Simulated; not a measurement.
# K2, r2SCAN: a self-consistent calculation at fixed positions

Program: an electronic-structure code (development build), plane waves with its own PAW datasets. The system is an isolated atom, molecule or cluster in a periodic box.

## Input

Lengths are in Å, energies in eV and positions fractional. Keys for the starting density, mixing and convergence are left out.

```yaml
crystal:
  lattice:
    - [12.709761, 0.0, 0.0]
    - [0.0, 15.54756, 0.0]
    - [0.0, 0.0, 13.084739]
  atoms:
    - { symbol: K, position: [0.011379, 0.635635, 0.506375] }
    - { symbol: K, position: [0.113258, 0.34504, 0.612411] }
kpoints:
  mp_grid: { grid: [1, 1, 1], shift: [0.0, 0.0, 0.0] }
magnetization:
  spin_polarized: false
scf:
  occupations: { method: fermi_dirac, width: 0.0107 }
  lower_state_search: "off"
hamiltonian:
  pseudopotentials: { kind: paw }
  xc: r2scan
basis:
  ecutwfc: 500
```

## Result

- Free energy: -3083.5278 eV per cell, -1541.7639 eV per atom (its zero depends on the PAW datasets)
- Energy extrapolated to zero smearing: -3083.5278 eV per cell
- Valence electrons: 18
- k-points at the start of the run: 1
- Spin: not polarised

Electrons near each atom are the smooth valence density's integral over a sphere (radii in Å: K 1.40). The spheres may overlap, only waves up to 11 Å⁻¹ are summed, and the values aren't ionic charges.

| Atom | Electrons |
|---|---|
| K 1 | 7.78 |
| K 2 | 7.78 |

Long-wave Fourier components of the smooth valence density, as its integral over the cell times exp(-iG·r), in electrons:

| h k l | d, Å | Re | Im |
|---|---|---|---|
| 0 1 0 | 15.548 | -10.8 | -0.66 |
| 0 0 1 | 13.085 | -15.0 | 5.89 |
| 1 0 0 | 12.710 | 14.9 | -6.17 |
| 0 1 1 | 10.011 | 13.2 | -4.26 |
| 0 1 -1 | 10.011 | 5.07 | 2.35 |
| 1 1 0 | 9.840 | -13.0 | 4.45 |
| 1 -1 0 | 9.840 | -5.18 | 2.52 |
| 1 0 1 | 9.117 | -9.37 | 9.00 |
| 1 0 -1 | 9.117 | -16.2 | 0.30 |
| 1 1 1 | 7.864 | 11.6 | -9.87 |
| 1 1 -1 | 7.864 | 9.60 | 0.41 |
| 1 -1 1 | 7.864 | 0.28 | -0.31 |
| 1 -1 -1 | 7.864 | 9.89 | -0.78 |
| 0 2 0 | 7.774 | -3.51 | -0.43 |

This state isn't known to be the ground state.
